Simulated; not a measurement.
# Pt3Pb, a composed functional: a self-consistent calculation at fixed positions

Program: an electronic-structure code (development build), plane waves with its own PAW datasets. The cell matches entry 1523554 of the Crystallography Open Database, at 1.044 times its volume per atom.

## Input

Lengths are in Å, energies in eV and positions fractional. Keys for the starting density, mixing and convergence are left out.

```yaml
crystal:
  lattice:
    - [4.11613112, 0.0, 0.0]
    - [0.0, 4.11613112, 0.0]
    - [0.0, 0.0, 4.11613112]
  atoms:
    - { symbol: Pt, position: [0.0, 0.5, 0.5] }
    - { symbol: Pt, position: [0.5, 0.0, 0.5] }
    - { symbol: Pt, position: [0.5, 0.5, 0.0] }
    - { symbol: Pb, position: [0.0, 0.0, 0.0] }
kpoints:
  mp_grid: { grid: [5, 5, 5], shift: [0.5, 0.5, 0.5] }
magnetization:
  spin_polarized: false
scf:
  occupations: { method: gaussian, width: 0.107 }
  lower_state_search: "off"
hamiltonian:
  pseudopotentials: { kind: paw }
  xc: { exchange: { b88: 0.64, pbe: 0.36 }, correlation: lda }
basis:
  ecutwfc: 420
```

## Result

- Free energy: -49951.5244 eV per cell, -12487.8811 eV per atom (its zero depends on the PAW datasets)
- Energy extrapolated to zero smearing: -49951.5219 eV per cell
- Valence electrons: 68
- k-points at the start of the run: 10
- Spin: not polarised

Electrons near each atom are the smooth valence density's integral over a sphere (radii in Å: Pt 1.40, Pb 1.40). The spheres may overlap, only waves up to 11 Å⁻¹ are summed, and the values aren't ionic charges.

| Atom | Electrons |
|---|---|
| Pt 1 | 17.01 |
| Pt 2 | 17.01 |
| Pt 3 | 17.01 |
| Pb 4 | 12.17 |

Long-wave Fourier components of the smooth valence density, as its integral over the cell times exp(-iG·r), in electrons:

| h k l | d, Å | Re | Im |
|---|---|---|---|
| 0 0 1 | 4.116 | -3.96 | 0.00 |
| 0 1 0 | 4.116 | -3.96 | 0.00 |
| 1 0 0 | 4.116 | -3.96 | 0.00 |
| 0 1 1 | 2.910 | -3.36 | 0.00 |
| 0 1 -1 | 2.910 | -3.36 | 0.00 |
| 1 0 1 | 2.910 | -3.36 | 0.00 |
| 1 0 -1 | 2.910 | -3.36 | 0.00 |
| 1 1 0 | 2.910 | -3.36 | 0.00 |
| 1 -1 0 | 2.910 | -3.36 | 0.00 |
| 1 1 1 | 2.376 | 30.8 | 0.00 |
| 1 1 -1 | 2.376 | 30.8 | 0.00 |
| 1 -1 1 | 2.376 | 30.8 | 0.00 |
| 1 -1 -1 | 2.376 | 30.8 | 0.00 |
| 0 0 2 | 2.058 | 24.7 | 0.00 |

This state isn't known to be the ground state.
